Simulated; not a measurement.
# Zn4Hf2Cl6, LDA: a self-consistent calculation at fixed positions

Program: an electronic-structure code (development build), plane waves with its own PAW datasets. The cell is a known structure type with other elements put in, at an estimated volume. It was generated, and needn't be a real material.

## Input

Lengths are in Å, energies in eV and positions fractional. Keys for the starting density, mixing and convergence are left out.

```yaml
crystal:
  lattice:
    - [7.682432, 0.0, 0.0]
    - [0.0, 3.65656, 0.0]
    - [-1.294993, 0.0, 9.923446]
  atoms:
    - { symbol: Zn, position: [0.06445, 0.25, 0.65805] }
    - { symbol: Zn, position: [0.93555, 0.75, 0.34195] }
    - { symbol: Zn, position: [0.74973, 0.25, 0.00293] }
    - { symbol: Zn, position: [0.25027, 0.75, 0.99707] }
    - { symbol: Hf, position: [0.4096, 0.25, 0.33423] }
    - { symbol: Hf, position: [0.5904, 0.75, 0.66577] }
    - { symbol: Cl, position: [0.13036, 0.25, 0.19044] }
    - { symbol: Cl, position: [0.86964, 0.75, 0.80956] }
    - { symbol: Cl, position: [0.45271, 0.25, 0.78917] }
    - { symbol: Cl, position: [0.54729, 0.75, 0.21083] }
    - { symbol: Cl, position: [0.69076, 0.25, 0.51355] }
    - { symbol: Cl, position: [0.30924, 0.75, 0.48645] }
kpoints:
  mp_grid: { grid: [3, 5, 2], shift: [0.0, 0.0, 0.5] }
magnetization:
  spin_polarized: false
scf:
  occupations: { method: fermi_dirac, width: 0.0289 }
  lower_state_search: "off"
hamiltonian:
  pseudopotentials: { kind: paw }
  xc: lda
basis:
  ecutwfc: 420
```

## Result

- Free energy: -50209.0436 eV per cell, -4184.0870 eV per atom (its zero depends on the PAW datasets)
- Energy extrapolated to zero smearing: -50209.0348 eV per cell
- Valence electrons: 142
- k-points at the start of the run: 9
- Spin: not polarised

Electrons near each atom are the smooth valence density's integral over a sphere (radii in Å: Zn 1.40, Hf 1.40, Cl 1.28). The spheres may overlap, only waves up to 11 Å⁻¹ are summed, and the values aren't ionic charges.

| Atom | Electrons |
|---|---|
| Zn 1 | 10.92 |
| Zn 2 | 10.92 |
| Zn 3 | 10.93 |
| Zn 4 | 10.93 |
| Hf 5 | 24.07 |
| Hf 6 | 24.07 |
| Cl 7 | 6.20 |
| Cl 8 | 6.20 |
| Cl 9 | 6.24 |
| Cl 10 | 6.24 |
| Cl 11 | 6.29 |
| Cl 12 | 6.29 |

Long-wave Fourier components of the smooth valence density, as its integral over the cell times exp(-iG·r), in electrons:

| h k l | d, Å | Re | Im |
|---|---|---|---|
| 0 0 1 | 9.923 | -19.6 | 0.00 |
| 1 0 0 | 7.618 | -27.8 | 0.00 |
| 1 0 -1 | 6.460 | 33.0 | 0.00 |
| 1 0 1 | 5.697 | -6.23 | 0.00 |
| 0 0 2 | 4.962 | -15.9 | 0.00 |
| 1 0 -2 | 4.428 | -1.44 | 0.00 |
| 1 0 2 | 3.931 | 20.1 | 0.00 |
| 2 0 0 | 3.809 | 11.0 | 0.00 |
| 2 0 -1 | 3.721 | -55.8 | 0.00 |
| 0 1 1 | 3.431 | -16.6 | 0.00 |
| 0 1 -1 | 3.431 | 16.6 | 0.00 |
| 2 0 1 | 3.411 | 3.28 | 0.00 |
| 0 0 3 | 3.308 | 52.3 | 0.00 |
| 1 1 0 | 3.296 | -9.83 | 0.00 |

This state isn't known to be the ground state.
